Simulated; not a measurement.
# Tl2Gd6Ti, r2SCAN: a self-consistent calculation at fixed positions

Program: an electronic-structure code (development build), plane waves with its own PAW datasets. The cell is a known structure type with other elements put in, at an estimated volume. It was generated, and needn't be a real material.

## Input

Lengths are in Å, energies in eV and positions fractional. Keys for the starting density, mixing and convergence are left out.

```yaml
crystal:
  lattice:
    - [4.12045123, 7.13682972, 0.0]
    - [-4.12045123, 7.13682972, 0.0]
    - [0.0, 0.0, 4.17837628]
  atoms:
    - { symbol: Tl, position: [0.3333, 0.3334, 0.5] }
    - { symbol: Tl, position: [0.6667, 0.6666, 0.5] }
    - { symbol: Gd, position: [0.23738, 0.76262, 0.5], spin: 7.0 }
    - { symbol: Gd, position: [0.76262, 0.0, 0.5], spin: 7.0 }
    - { symbol: Gd, position: [0.0, 0.23738, 0.5], spin: 7.0 }
    - { symbol: Gd, position: [0.59884, 0.40116, 0.0], spin: 7.0 }
    - { symbol: Gd, position: [0.40116, 0.0, 0.0], spin: 7.0 }
    - { symbol: Gd, position: [0.0, 0.59884, 0.0], spin: 7.0 }
    - { symbol: Ti, position: [0.0, 0.0, 0.0], spin: 1.0 }
kpoints:
  mp_grid: { grid: [3, 3, 4], shift: [0.0, 0.0, 0.5] }
magnetization:
  spin_polarized: true
scf:
  occupations: { method: fermi_dirac }
hamiltonian:
  pseudopotentials: { kind: paw }
  xc: r2scan
basis:
  ecutwfc: 500
```

## Result

- Free energy: -81499.7459 eV per cell, -9055.5273 eV per atom (its zero depends on the PAW datasets)
- Energy extrapolated to zero smearing: -81499.6132 eV per cell
- Valence electrons: 146
- k-points at the start of the run: 8
- Spin: collinear
- Total spin moment of the cell: about 48.1 μB

Electrons near each atom are the smooth valence density's integral over a sphere (radii in Å: Tl 1.40, Gd 1.40, Ti 1.40). The spheres may overlap, only waves up to 11 Å⁻¹ are summed, and the values aren't ionic charges. The spin moments are the program's own, from other spheres that don't overlap.

| Atom | Electrons | Spin moment, μB |
|---|---|---|
| Tl 1 | 11.51 | 0.03 |
| Tl 2 | 11.51 | 0.03 |
| Gd 3 | 15.85 | 7.31 |
| Gd 4 | 15.85 | 7.31 |
| Gd 5 | 15.85 | 7.31 |
| Gd 6 | 15.66 | 7.45 |
| Gd 7 | 15.66 | 7.45 |
| Gd 8 | 15.66 | 7.45 |
| Ti 9 | 11.06 | 0.03 |

Long-wave Fourier components of the smooth valence density, as its integral over the cell times exp(-iG·r), in electrons:

| h k l | d, Å | Re | Im |
|---|---|---|---|
| 0 1 0 | 7.137 | 7.89 | 0.00 |
| 1 0 0 | 7.137 | 7.90 | 0.00 |
| 1 1 0 | 7.137 | 7.90 | 0.00 |
| 0 0 1 | 4.178 | -9.54 | 0.00 |
| 1 -1 0 | 4.120 | -0.32 | -3.49 |
| 1 2 0 | 4.120 | -0.32 | -3.49 |
| 2 1 0 | 4.120 | -0.32 | 3.49 |
| 0 1 1 | 3.606 | -4.67 | 0.00 |
| 0 1 -1 | 3.606 | -4.67 | 0.00 |
| 1 0 1 | 3.606 | -4.68 | 0.00 |
| 1 0 -1 | 3.606 | -4.68 | 0.00 |
| 1 1 1 | 3.606 | -4.68 | 0.00 |
| 1 1 -1 | 3.606 | -4.68 | 0.00 |
| 0 2 0 | 3.568 | 7.97 | 0.00 |

This state isn't known to be the ground state.
